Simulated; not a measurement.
# LaO6Ba2Ru, PBE: a self-consistent calculation at fixed positions

Program: an electronic-structure code (development build), plane waves with its own PAW datasets. The cell is disordered. It was generated, and needn't be a real material.

## Input

Lengths are in Å, energies in eV and positions fractional. Keys for the starting density, mixing and convergence are left out.

```yaml
crystal:
  lattice:
    - [5.135949, -0.460246, -1.599265]
    - [-0.396992, 5.484082, -0.583659]
    - [0.213069, 0.411907, 5.647034]
  atoms:
    - { symbol: La, position: [0.957852, 0.968159, 0.144258] }
    - { symbol: O, position: [0.428624, 0.010546, 0.387694] }
    - { symbol: O, position: [0.258082, 0.527737, 0.917345] }
    - { symbol: O, position: [0.380173, 0.265863, 0.884104] }
    - { symbol: O, position: [0.20191, 0.988201, 0.820622] }
    - { symbol: Ba, position: [0.327267, 0.5431, 0.384029] }
    - { symbol: Ba, position: [0.85695, 0.268588, 0.631906] }
    - { symbol: Ru, position: [0.749254, 0.443842, 0.107891] }
    - { symbol: O, position: [0.275681, 0.121672, 0.581179] }
    - { symbol: O, position: [0.525643, 0.104866, 0.144611] }
kpoints:
  mp_grid: { grid: [4, 4, 4], shift: [0.0, 0.0, 0.0] }
magnetization:
  spin_polarized: false
scf:
  occupations: { method: fermi_dirac }
  lower_state_search: "off"
hamiltonian:
  pseudopotentials: { kind: paw }
  xc: pbe
basis:
  ecutwfc: 420
```

## Result

- Free energy: -27417.4687 eV per cell, -2741.7469 eV per atom (its zero depends on the PAW datasets)
- Energy extrapolated to zero smearing: -27417.3512 eV per cell
- Valence electrons: 83
- k-points at the start of the run: 36
- Spin: not polarised

Electrons near each atom are the smooth valence density's integral over a sphere (radii in Å: La 1.40, O 0.95, Ba 1.40, Ru 1.40). The spheres may overlap, only waves up to 11 Å⁻¹ are summed, and the values aren't ionic charges.

| Atom | Electrons |
|---|---|
| La 1 | 8.34 |
| O 2 | 5.59 |
| O 3 | 5.48 |
| O 4 | 5.53 |
| O 5 | 5.53 |
| Ba 6 | 7.50 |
| Ba 7 | 7.57 |
| Ru 8 | 15.19 |
| O 9 | 5.58 |
| O 10 | 5.56 |

Long-wave Fourier components of the smooth valence density, as the integral over the cell of the density times exp(-iG·r), in electrons:

| h k l | d, Å | Re | Im |
|---|---|---|---|
| 0 1 0 | 5.474 | 0.44 | -19.7 |
| 0 0 1 | 5.449 | 11.2 | -8.17 |
| 1 0 0 | 5.156 | -5.32 | -6.44 |
| 1 0 -1 | 4.389 | -11.4 | 3.97 |
| 1 -1 0 | 4.038 | -3.49 | -15.0 |
| 0 1 -1 | 4.007 | -12.7 | -3.74 |
| 0 1 1 | 3.731 | -3.92 | 1.02 |
| 1 -1 -1 | 3.526 | 5.38 | -14.2 |
| 1 1 0 | 3.522 | 3.22 | -5.38 |
| 1 1 -1 | 3.330 | 4.01 | 5.41 |
| 1 0 1 | 3.321 | 14.4 | 11.6 |
| 1 -1 1 | 3.020 | -0.38 | -1.58 |
| 0 2 0 | 2.737 | 18.8 | -2.27 |
| 1 0 -2 | 2.736 | -24.8 | 6.14 |

This state isn't known to be the ground state.
